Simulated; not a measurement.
# N2Cu2, PBE0: a self-consistent calculation at fixed positions

Program: an electronic-structure code (development build), plane waves with its own PAW datasets. The cell is a known structure type with other elements put in, at an estimated volume. It was generated, and needn't be a real material.

## Input

Lengths are in Å, energies in eV and positions fractional. Keys for the starting density, mixing and convergence are left out.

```yaml
crystal:
  lattice:
    - [2.3523986, 1.71811031, 0.0]
    - [2.3523986, -1.71811031, 0.0]
    - [0.86806132, 0.0, -5.07464104]
  atoms:
    - { symbol: "N", position: [0.417, 0.583, 0.75] }
    - { symbol: "N", position: [0.583, 0.417, 0.25] }
    - { symbol: Cu, position: [0.5, 0.0, 0.0], spin: 1.0 }
    - { symbol: Cu, position: [0.0, 0.5, 0.5], spin: -1.0 }
kpoints:
  mp_grid: { grid: [6, 6, 4], shift: [0, 0, 0] }
magnetization:
  spin_polarized: true
scf:
  occupations: { method: fermi_dirac, width: 0.0192 }
hamiltonian:
  pseudopotentials: { kind: paw }
  xc: pbe0
basis:
  ecutwfc: 420
```

## Result

- Free energy: -14011.6908 eV per cell, -3502.9227 eV per atom (its zero depends on the PAW datasets)
- Energy extrapolated to zero smearing: -14011.6908 eV per cell
- Valence electrons: 48
- k-points at the start of the run: 76
- Spin: collinear
- Total spin moment of the cell: about 0.0 μB

Electrons near each atom are the smooth valence density's integral over a sphere (radii in Å: N 1.02, Cu 1.40). The spheres may overlap, only waves up to 11 Å⁻¹ are summed, and the values aren't ionic charges. The spin moments are the program's own, from other spheres that don't overlap.

| Atom | Electrons | Spin moment, μB |
|---|---|---|
| N 1 | 4.78 | 0.14 |
| N 2 | 4.78 | 0.14 |
| Cu 3 | 19.15 | -0.17 |
| Cu 4 | 19.16 | -0.15 |

Long-wave Fourier components of the smooth valence density, as its integral over the cell times exp(-iG·r), in electrons:

| h k l | d, Å | Re | Im |
|---|---|---|---|
| 0 1 0 | 2.761 | -5.39 | 0.00 |
| 1 0 0 | 2.761 | -5.39 | 0.00 |
| 0 0 2 | 2.537 | 20.8 | 0.00 |
| 0 1 1 | 2.534 | 23.7 | 0.00 |
| 1 0 1 | 2.534 | -23.7 | 0.00 |
| 0 1 -1 | 2.329 | 27.8 | 0.00 |
| 1 0 -1 | 2.329 | -27.8 | 0.00 |
| 1 1 0 | 2.319 | -20.1 | 0.00 |
| 0 1 2 | 1.969 | 3.41 | 0.00 |
| 1 0 2 | 1.969 | 3.41 | 0.00 |
| 1 1 2 | 1.876 | -25.2 | 0.00 |
| 1 0 -2 | 1.781 | 2.75 | 0.00 |
| 0 1 -2 | 1.781 | 2.77 | 0.00 |
| 1 -1 0 | 1.718 | -18.4 | 0.00 |

This state isn't known to be the ground state.
